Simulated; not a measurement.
# CuHg2Ti, r2SCAN: a self-consistent calculation at fixed positions

Program: an electronic-structure code (development build), plane waves with its own PAW datasets. The cell is strained, with displaced atoms. It was generated, and needn't be a real material.

## Input

Lengths are in Å, energies in eV and positions fractional. Keys for the starting density, mixing and convergence are left out.

```yaml
crystal:
  lattice:
    - [0.001254, 3.039932, 3.045573]
    - [3.034067, 0.000427, 3.0464]
    - [3.036324, 3.043015, -0.00183]
  atoms:
    - { symbol: Cu, position: [0.451051, 0.487232, 0.534404] }
    - { symbol: Hg, position: [0.779994, 0.816408, 0.6628] }
    - { symbol: Hg, position: [0.904721, 0.117483, 0.998612] }
    - { symbol: Ti, position: [0.210379, 0.23604, 0.265393] }
kpoints:
  mp_grid: { grid: [5, 5, 5], shift: [0.0, 0.0, 0.5] }
magnetization:
  spin_polarized: false
scf:
  occupations: { method: fermi_dirac }
  lower_state_search: "off"
hamiltonian:
  pseudopotentials: { kind: paw }
  xc: r2scan
basis:
  ecutwfc: 500
```

## Result

- Free energy: -36787.2439 eV per cell, -9196.8110 eV per atom (its zero depends on the PAW datasets)
- Energy extrapolated to zero smearing: -36787.2130 eV per cell
- Valence electrons: 71
- k-points at the start of the run: 63
- Spin: not polarised

Electrons near each atom are the smooth valence density's integral over a sphere (radii in Å: Cu 1.40, Hg 1.40, Ti 1.40). The spheres may overlap, only waves up to 11 Å⁻¹ are summed, and the values aren't ionic charges.

| Atom | Electrons |
|---|---|
| Cu 1 | 19.11 |
| Hg 2 | 19.32 |
| Hg 3 | 19.38 |
| Ti 4 | 11.37 |

Long-wave Fourier components of the smooth valence density, as its integral over the cell times exp(-iG·r), in electrons:

| h k l | d, Å | Re | Im |
|---|---|---|---|
| 0 0 1 | 3.514 | -9.31 | 7.28 |
| 1 1 1 | 3.511 | -4.23 | -10.5 |
| 0 1 0 | 3.511 | 1.30 | -6.01 |
| 1 0 0 | 3.509 | 1.38 | 8.99 |
| 1 1 0 | 3.047 | 8.78 | 8.52 |
| 1 0 1 | 3.041 | 5.88 | 3.01 |
| 0 1 1 | 3.035 | 4.07 | -12.0 |
| 0 1 -1 | 2.153 | 27.9 | -8.48 |
| 2 1 1 | 2.151 | 31.3 | 9.79 |
| 1 0 -1 | 2.151 | 28.8 | 6.81 |
| 1 2 1 | 2.150 | 29.8 | -5.82 |
| 1 1 2 | 2.149 | 33.3 | 3.21 |
| 1 -1 0 | 2.147 | 27.3 | 13.9 |
| 1 1 -1 | 1.837 | 5.82 | -8.23 |

This state isn't known to be the ground state.
